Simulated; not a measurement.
# Sr4Pd4In2, PBE: a self-consistent calculation at fixed positions

Program: an electronic-structure code (development build), plane waves with its own PAW datasets. The cell is strained, with displaced atoms. It was generated, and needn't be a real material.

## Input

Lengths are in Å, energies in eV and positions fractional. Keys for the starting density, mixing and convergence are left out.

```yaml
crystal:
  lattice:
    - [-0.026843, 6.118415, 0.013618]
    - [5.356289, -3.08253, 0.016819]
    - [1.96522, -0.026948, -8.260527]
  atoms:
    - { symbol: Sr, position: [0.494254, 0.693461, 0.658346] }
    - { symbol: Sr, position: [0.81112, 0.307034, 0.850475] }
    - { symbol: Sr, position: [0.504457, 0.285141, 0.362165] }
    - { symbol: Sr, position: [0.194549, 0.670404, 0.15312] }
    - { symbol: Pd, position: [0.269185, 0.299969, 0.986539] }
    - { symbol: Pd, position: [0.981424, 0.737755, 0.503967] }
    - { symbol: Pd, position: [0.738689, 0.725762, 0.027089] }
    - { symbol: Pd, position: [0.992725, 0.263505, 0.50538] }
    - { symbol: In, position: [0.104959, 0.961999, 0.755071] }
    - { symbol: In, position: [0.869905, 0.006878, 0.239702] }
kpoints:
  mp_grid: { grid: [4, 4, 2], shift: [0.0, 0.0, 0.5] }
magnetization:
  spin_polarized: false
scf:
  occupations: { method: fermi_dirac }
  lower_state_search: "off"
hamiltonian:
  pseudopotentials: { kind: paw }
  xc: pbe
basis:
  ecutwfc: 420
```

## Result

- Free energy: -53270.2919 eV per cell, -5327.0292 eV per atom (its zero depends on the PAW datasets)
- Energy extrapolated to zero smearing: -53270.2103 eV per cell
- Valence electrons: 138
- k-points at the start of the run: 16
- Spin: not polarised

Electrons near each atom are the smooth valence density's integral over a sphere (radii in Å: Sr 1.40, Pd 1.40, In 1.40). The spheres may overlap, only waves up to 11 Å⁻¹ are summed, and the values aren't ionic charges.

| Atom | Electrons |
|---|---|
| Sr 1 | 8.04 |
| Sr 2 | 8.05 |
| Sr 3 | 8.03 |
| Sr 4 | 8.04 |
| Pd 5 | 17.22 |
| Pd 6 | 17.23 |
| Pd 7 | 17.26 |
| Pd 8 | 17.19 |
| In 9 | 11.52 |
| In 10 | 11.54 |

Long-wave Fourier components of the smooth valence density, as its integral over the cell times exp(-iG·r), in electrons:

| h k l | d, Å | Re | Im |
|---|---|---|---|
| 0 0 1 | 8.269 | 0.61 | 0.14 |
| 1 -1 0 | 5.292 | 32.1 | 2.45 |
| 1 0 0 | 5.257 | 34.4 | 3.70 |
| 0 1 0 | 5.203 | 0.93 | 1.93 |
| 0 1 1 | 4.938 | -3.98 | 0.49 |
| 1 -1 -1 | 4.720 | 16.3 | 4.38 |
| 1 0 1 | 4.677 | -13.7 | -0.56 |
| 1 -1 1 | 4.234 | 26.0 | 2.60 |
| 1 0 -1 | 4.229 | -27.7 | -3.66 |
| 0 0 2 | 4.135 | 29.3 | -4.12 |
| 0 1 -1 | 4.012 | -4.86 | 1.24 |
| 0 1 2 | 3.668 | 3.30 | -2.40 |
| 1 -1 -2 | 3.465 | 4.13 | 3.19 |
| 1 0 2 | 3.441 | 10.6 | -1.04 |

This state isn't known to be the ground state.
